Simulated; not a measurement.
# CoSiAu2S4, BLYP: a self-consistent calculation at fixed positions

Program: an electronic-structure code (development build), plane waves with its own PAW datasets. The cell is a known structure type with other elements put in, at an estimated volume. It was generated, and needn't be a real material.

## Input

Lengths are in Å, energies in eV and positions fractional. Keys for the starting density, mixing and convergence are left out.

```yaml
crystal:
  lattice:
    - [0.0, 5.487887, 0.0]
    - [5.487887, 0.0, 0.0]
    - [2.743944, 2.743944, -5.37697]
  atoms:
    - { symbol: Co, position: [0.0, 0.0, 0.0] }
    - { symbol: Si, position: [0.5, 0.5, 0.0] }
    - { symbol: Au, position: [0.75, 0.25, 0.5] }
    - { symbol: Au, position: [0.25, 0.75, 0.5] }
    - { symbol: S, position: [0.3931, 0.3931, 0.7534] }
    - { symbol: S, position: [0.6069, 0.1465, 0.2466] }
    - { symbol: S, position: [0.8535, 0.8535, 0.7534] }
    - { symbol: S, position: [0.1465, 0.6069, 0.2466] }
kpoints:
  mp_grid: { grid: [4, 4, 4], shift: [0.0, 0.0, 0.0] }
magnetization:
  spin_polarized: false
scf:
  occupations: { method: fermi_dirac }
  lower_state_search: "off"
hamiltonian:
  pseudopotentials: { kind: paw }
  xc: blyp
basis:
  ecutwfc: 420
```

## Result

- Free energy: -35751.9718 eV per cell, -4468.9965 eV per atom (its zero depends on the PAW datasets)
- Energy extrapolated to zero smearing: -35751.8253 eV per cell
- Valence electrons: 83
- k-points at the start of the run: 13
- Spin: not polarised

Electrons near each atom are the smooth valence density's integral over a sphere (radii in Å: Co 1.39, Si 1.40, Au 1.40, S 1.32). The spheres may overlap, only waves up to 11 Å⁻¹ are summed, and the values aren't ionic charges.

| Atom | Electrons |
|---|---|
| Co 1 | 16.23 |
| Si 2 | 3.67 |
| Au 3 | 18.09 |
| Au 4 | 18.09 |
| S 5 | 5.55 |
| S 6 | 5.55 |
| S 7 | 5.55 |
| S 8 | 5.55 |

Long-wave Fourier components of the smooth valence density, as its integral over the cell times exp(-iG·r), in electrons:

| h k l | d, Å | Re | Im |
|---|---|---|---|
| 0 0 1 | 5.377 | -14.0 | 0.00 |
| 0 1 0 | 4.888 | 11.1 | 0.00 |
| 0 1 1 | 4.888 | 11.1 | 0.00 |
| 1 0 0 | 4.888 | 11.1 | 0.00 |
| 1 0 1 | 4.888 | 11.1 | 0.00 |
| 1 1 1 | 3.881 | -12.2 | 0.00 |
| 1 -1 0 | 3.881 | -12.2 | 0.00 |
| 1 1 0 | 3.147 | 38.4 | 11.1 |
| 1 1 2 | 3.147 | 38.4 | -11.1 |
| 1 -1 1 | 3.147 | 38.4 | 11.1 |
| 1 -1 -1 | 3.147 | 38.4 | -11.1 |
| 0 1 2 | 3.001 | 12.5 | 0.00 |
| 0 1 -1 | 3.001 | 12.5 | 0.00 |
| 1 0 2 | 3.001 | 12.5 | 0.00 |

This state isn't known to be the ground state.
